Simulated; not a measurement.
# I2O4Sr2Bi2, r2SCAN: a self-consistent calculation at fixed positions

Program: an electronic-structure code (development build), plane waves with its own PAW datasets. The cell is strained, with displaced atoms. It was generated, and needn't be a real material.

## Input

Lengths are in Å, energies in eV and positions fractional. Keys for the starting density, mixing and convergence are left out.

```yaml
crystal:
  lattice:
    - [5.953867, 0.019428, 0.053022]
    - [2.954544, -6.926709, 0.074249]
    - [-0.051794, 0.040465, -5.960374]
  atoms:
    - { symbol: I, position: [0.759375, 0.513521, 0.72184] }
    - { symbol: I, position: [0.229603, 0.509067, 0.258643] }
    - { symbol: O, position: [0.235143, 0.01163, 0.016814] }
    - { symbol: O, position: [0.765586, 0.007886, 0.507364] }
    - { symbol: O, position: [0.761824, 0.989827, 0.046846] }
    - { symbol: O, position: [0.251602, 0.010401, 0.518553] }
    - { symbol: Sr, position: [0.388126, 0.173411, 0.749748] }
    - { symbol: Sr, position: [0.595265, 0.818356, 0.260893] }
    - { symbol: Bi, position: [0.065691, 0.857566, 0.769509] }
    - { symbol: Bi, position: [0.924082, 0.129525, 0.257975] }
kpoints:
  mp_grid: { grid: [4, 3, 3], shift: [0.5, 0.0, 0.0] }
magnetization:
  spin_polarized: false
scf:
  occupations: { method: methfessel_paxton, width: 0.0203 }
  lower_state_search: "off"
hamiltonian:
  pseudopotentials: { kind: paw }
  xc: r2scan
basis:
  ecutwfc: 500
```

## Result

- Free energy: -49271.4633 eV per cell, -4927.1463 eV per atom (its zero depends on the PAW datasets)
- Energy extrapolated to zero smearing: -49271.4633 eV per cell
- Valence electrons: 108
- k-points at the start of the run: 18
- Spin: not polarised

Electrons near each atom are the smooth valence density's integral over a sphere (radii in Å: I 1.40, O 0.95, Sr 1.40, Bi 1.40). The spheres may overlap, only waves up to 11 Å⁻¹ are summed, and the values aren't ionic charges.

| Atom | Electrons |
|---|---|
| I 1 | 15.13 |
| I 2 | 15.13 |
| O 3 | 5.67 |
| O 4 | 5.68 |
| O 5 | 5.71 |
| O 6 | 5.67 |
| Sr 7 | 8.14 |
| Sr 8 | 8.08 |
| Bi 9 | 12.56 |
| Bi 10 | 12.80 |

Long-wave Fourier components of the smooth valence density, as its integral over the cell times exp(-iG·r), in electrons:

| h k l | d, Å | Re | Im |
|---|---|---|---|
| 0 1 0 | 6.936 | 16.8 | 2.28 |
| 0 0 1 | 5.959 | -3.33 | -1.66 |
| 1 0 0 | 5.484 | 13.5 | 0.11 |
| 1 1 0 | 5.457 | 5.71 | 0.51 |
| 0 1 -1 | 4.551 | 7.47 | 2.75 |
| 0 1 1 | 4.490 | -1.37 | -0.09 |
| 1 1 -1 | 4.069 | -11.5 | 4.36 |
| 1 0 -1 | 4.057 | 8.58 | -2.23 |
| 1 0 1 | 4.014 | -6.12 | -3.14 |
| 1 1 1 | 3.982 | 13.6 | 0.29 |
| 1 -1 0 | 3.664 | 7.21 | -0.17 |
| 1 2 0 | 3.640 | 7.99 | 0.21 |
| 0 2 0 | 3.468 | 32.9 | -5.03 |
| 1 2 -1 | 3.137 | 43.5 | 0.78 |

This state isn't known to be the ground state.
